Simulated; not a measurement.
# HgO2Rb2, a composed functional: a self-consistent calculation at fixed positions

Program: an electronic-structure code (development build), plane waves with its own PAW datasets. The cell is strained, with displaced atoms. It was generated, and needn't be a real material.

## Input

Lengths are in Å, energies in eV and positions fractional. Keys for the starting density, mixing and convergence are left out.

```yaml
crystal:
  lattice:
    - [0.009881, 4.009939, 0.034488]
    - [4.045028, 0.009881, -0.024907]
    - [2.070297, 1.950588, -7.057305]
  atoms:
    - { symbol: Hg, position: [0.056605, 0.01248, 0.98586] }
    - { symbol: O, position: [0.197383, 0.095134, 0.721206] }
    - { symbol: O, position: [0.771321, 0.85873, 0.270673] }
    - { symbol: Rb, position: [0.306019, 0.314627, 0.363422] }
    - { symbol: Rb, position: [0.697568, 0.639886, 0.674885] }
kpoints:
  mp_grid: { grid: [5, 5, 3], shift: [0.0, 0.0, 0.0] }
magnetization:
  spin_polarized: false
scf:
  occupations: { method: fermi_dirac }
  lower_state_search: "off"
hamiltonian:
  pseudopotentials: { kind: paw }
  xc: { exchange: b88, correlation: pbe }
basis:
  ecutwfc: 420
```

## Result

- Free energy: -21552.4272 eV per cell, -4310.4854 eV per atom (its zero depends on the PAW datasets)
- Energy extrapolated to zero smearing: -21552.4272 eV per cell
- Valence electrons: 50
- k-points at the start of the run: 38
- Spin: not polarised

Electrons near each atom are the smooth valence density's integral over a sphere (radii in Å: Hg 1.40, O 0.95, Rb 1.40). The spheres may overlap, only waves up to 11 Å⁻¹ are summed, and the values aren't ionic charges.

| Atom | Electrons |
|---|---|
| Hg 1 | 18.89 |
| O 2 | 5.67 |
| O 3 | 5.53 |
| Rb 4 | 7.53 |
| Rb 5 | 7.52 |

Long-wave Fourier components of the smooth valence density, as the integral over the cell of the density times exp(-iG·r), in electrons:

| h k l | d, Å | Re | Im |
|---|---|---|---|
| 0 0 1 | 7.061 | 7.79 | 2.49 |
| 0 1 1 | 3.901 | 16.0 | 1.03 |
| 0 1 0 | 3.876 | 16.7 | -0.89 |
| 1 0 0 | 3.874 | 12.6 | -4.88 |
| 1 0 1 | 3.840 | 17.3 | -1.86 |
| 0 0 2 | 3.530 | 0.39 | 2.87 |
| 0 1 2 | 3.087 | 13.0 | -1.24 |
| 1 0 -1 | 3.078 | 10.6 | -5.23 |
| 0 1 -1 | 3.049 | 13.6 | -0.72 |
| 1 0 2 | 3.027 | 15.9 | -5.02 |
| 1 1 1 | 2.855 | 26.9 | -1.80 |
| 1 -1 0 | 2.840 | 26.1 | -4.76 |
| 1 -1 -1 | 2.654 | -0.31 | -3.43 |
| 1 1 0 | 2.650 | 1.72 | -6.25 |

This state isn't known to be the ground state.
